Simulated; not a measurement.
# Ag4Lu, a composed functional: a self-consistent calculation at fixed positions

Program: an electronic-structure code (development build), plane waves with its own PAW datasets. The cell is strained, with displaced atoms. It was generated, and needn't be a real material.

## Input

Lengths are in Å, energies in eV and positions fractional. Keys for the starting density, mixing and convergence are left out.

```yaml
crystal:
  lattice:
    - [-0.008254, 0.002706, 4.131913]
    - [3.207899, -3.257635, 2.057167]
    - [3.202171, 3.243654, -2.070406]
  atoms:
    - { symbol: Ag, position: [0.421535, 0.804611, 0.597963] }
    - { symbol: Ag, position: [0.219164, 0.390741, 0.803959] }
    - { symbol: Ag, position: [0.596211, 0.229081, 0.431274] }
    - { symbol: Ag, position: [0.742545, 0.620543, 0.202028] }
    - { symbol: Lu, position: [0.012022, 0.017237, 0.99592] }
kpoints:
  mp_grid: { grid: [5, 4, 4], shift: [0.5, 0.0, 0.0] }
magnetization:
  spin_polarized: false
scf:
  occupations: { method: fermi_dirac }
  lower_state_search: "off"
hamiltonian:
  pseudopotentials: { kind: paw }
  xc: { exchange: { rpbe: 0.88, b88: 0.12 }, correlation: vwn5 }
basis:
  ecutwfc: 420
```

## Result

- Free energy: -45444.3472 eV per cell, -9088.8694 eV per atom (its zero depends on the PAW datasets)
- Energy extrapolated to zero smearing: -45444.3176 eV per cell
- Valence electrons: 101
- k-points at the start of the run: 42
- Spin: not polarised

Electrons near each atom are the smooth valence density's integral over a sphere (radii in Å: Ag 1.40, Lu 1.40). The spheres may overlap, only waves up to 11 Å⁻¹ are summed, and the values aren't ionic charges.

| Atom | Electrons |
|---|---|
| Ag 1 | 18.30 |
| Ag 2 | 18.30 |
| Ag 3 | 18.31 |
| Ag 4 | 18.29 |
| Lu 5 | 23.06 |

Long-wave Fourier components of the smooth valence density, as its integral over the cell times exp(-iG·r), in electrons:

| h k l | d, Å | Re | Im |
|---|---|---|---|
| 0 1 0 | 4.575 | 4.38 | -2.19 |
| 0 0 1 | 4.556 | 3.50 | 2.85 |
| 1 0 0 | 3.490 | -3.25 | 0.17 |
| 1 1 -1 | 3.486 | 9.74 | -1.17 |
| 1 0 -1 | 3.479 | 6.29 | -4.98 |
| 1 1 0 | 3.466 | 6.84 | -6.45 |
| 0 1 -1 | 3.252 | 2.21 | -2.13 |
| 0 1 1 | 3.205 | 10.2 | 1.57 |
| 1 -1 0 | 2.380 | 12.4 | 1.69 |
| 1 2 -1 | 2.373 | 2.64 | -1.25 |
| 1 1 -2 | 2.372 | 54.5 | -0.47 |
| 1 0 1 | 2.370 | 54.6 | -1.73 |
| 1 -1 -1 | 2.367 | 53.3 | 6.27 |
| 1 0 -2 | 2.361 | 1.82 | -3.90 |

This state isn't known to be the ground state.
